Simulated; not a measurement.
# Hg4Ge4Nd4, r2SCAN: a self-consistent calculation at fixed positions

Program: an electronic-structure code (development build), plane waves with its own PAW datasets. The cell is a known structure type with other elements put in, at an estimated volume. It was generated, and needn't be a real material.

## Input

Lengths are in Å, energies in eV and positions fractional. Keys for the starting density, mixing and convergence are left out.

```yaml
crystal:
  lattice:
    - [4.38499267, 0.0, 8.36029199]
    - [0.0, 4.38499267, 0.0]
    - [4.38499267, 0.0, -8.36029199]
  atoms:
    - { symbol: Hg, position: [0.375, 0.25, 0.375] }
    - { symbol: Hg, position: [0.875, 0.25, 0.875] }
    - { symbol: Hg, position: [0.125, 0.75, 0.125] }
    - { symbol: Hg, position: [0.625, 0.75, 0.625] }
    - { symbol: Ge, position: [0.2375, 0.25, 0.0125] }
    - { symbol: Ge, position: [0.7375, 0.25, 0.5125] }
    - { symbol: Ge, position: [0.2625, 0.75, 0.4875] }
    - { symbol: Ge, position: [0.7625, 0.75, 0.9875] }
    - { symbol: Nd, position: [0.451, 0.25, 0.799], spin: 3.0 }
    - { symbol: Nd, position: [0.951, 0.25, 0.299], spin: 3.0 }
    - { symbol: Nd, position: [0.049, 0.75, 0.701], spin: 3.0 }
    - { symbol: Nd, position: [0.549, 0.75, 0.201], spin: 3.0 }
kpoints:
  mp_grid: { grid: [3, 4, 3], shift: [0.5, 0.0, 0.5] }
magnetization:
  spin_polarized: true
scf:
  occupations: { method: fermi_dirac }
hamiltonian:
  pseudopotentials: { kind: paw }
  xc: r2scan
basis:
  ecutwfc: 500
```

## Result

- Free energy: -101909.7161 eV per cell, -8492.4763 eV per atom (its zero depends on the PAW datasets)
- Energy extrapolated to zero smearing: -101909.5477 eV per cell
- Valence electrons: 192
- k-points at the start of the run: 19 (the crystal's symmetry wasn't imposed)
- Spin: collinear
- Total spin moment of the cell: about 16.6 μB

Electrons near each atom are the smooth valence density's integral over a sphere (radii in Å: Hg 1.40, Ge 1.40, Nd 1.40). The spheres may overlap, only waves up to 11 Å⁻¹ are summed, and the values aren't ionic charges. The spin moments are the program's own, from other spheres that don't overlap.

| Atom | Electrons | Spin moment, μB |
|---|---|---|
| Hg 1 | 18.58 | 0.00 |
| Hg 2 | 18.58 | 0.00 |
| Hg 3 | 18.58 | 0.00 |
| Hg 4 | 18.58 | 0.00 |
| Ge 5 | 12.87 | -0.04 |
| Ge 6 | 12.87 | -0.04 |
| Ge 7 | 12.87 | -0.04 |
| Ge 8 | 12.87 | -0.04 |
| Nd 9 | 11.51 | 3.67 |
| Nd 10 | 11.51 | 3.67 |
| Nd 11 | 11.51 | 3.67 |
| Nd 12 | 11.51 | 3.67 |

Long-wave Fourier components of the smooth valence density, as its integral over the cell times exp(-iG·r), in electrons:

| h k l | d, Å | Re | Im |
|---|---|---|---|
| 1 0 -1 | 8.360 | 54.3 | 0.00 |
| 2 0 -2 | 4.180 | 6.42 | 0.00 |
| 0 0 2 | 3.883 | 15.7 | 0.00 |
| 1 1 -1 | 3.883 | -15.7 | 0.00 |
| 1 -1 -1 | 3.883 | 15.7 | 0.00 |
| 2 0 0 | 3.883 | -15.7 | 0.00 |
| 1 1 1 | 3.101 | -15.2 | 0.00 |
| 1 -1 1 | 3.101 | 15.2 | 0.00 |
| 1 0 -3 | 3.026 | 37.1 | 0.00 |
| 2 1 -2 | 3.026 | -37.0 | 0.00 |
| 2 -1 -2 | 3.026 | 37.0 | 0.00 |
| 3 0 -1 | 3.026 | -37.1 | 0.00 |
| 0 1 2 | 2.907 | 57.5 | 0.00 |
| 0 1 -2 | 2.907 | -57.5 | 0.00 |

This state isn't known to be the ground state. An open f shell has many self-consistent states, and a run often ends in a higher one.
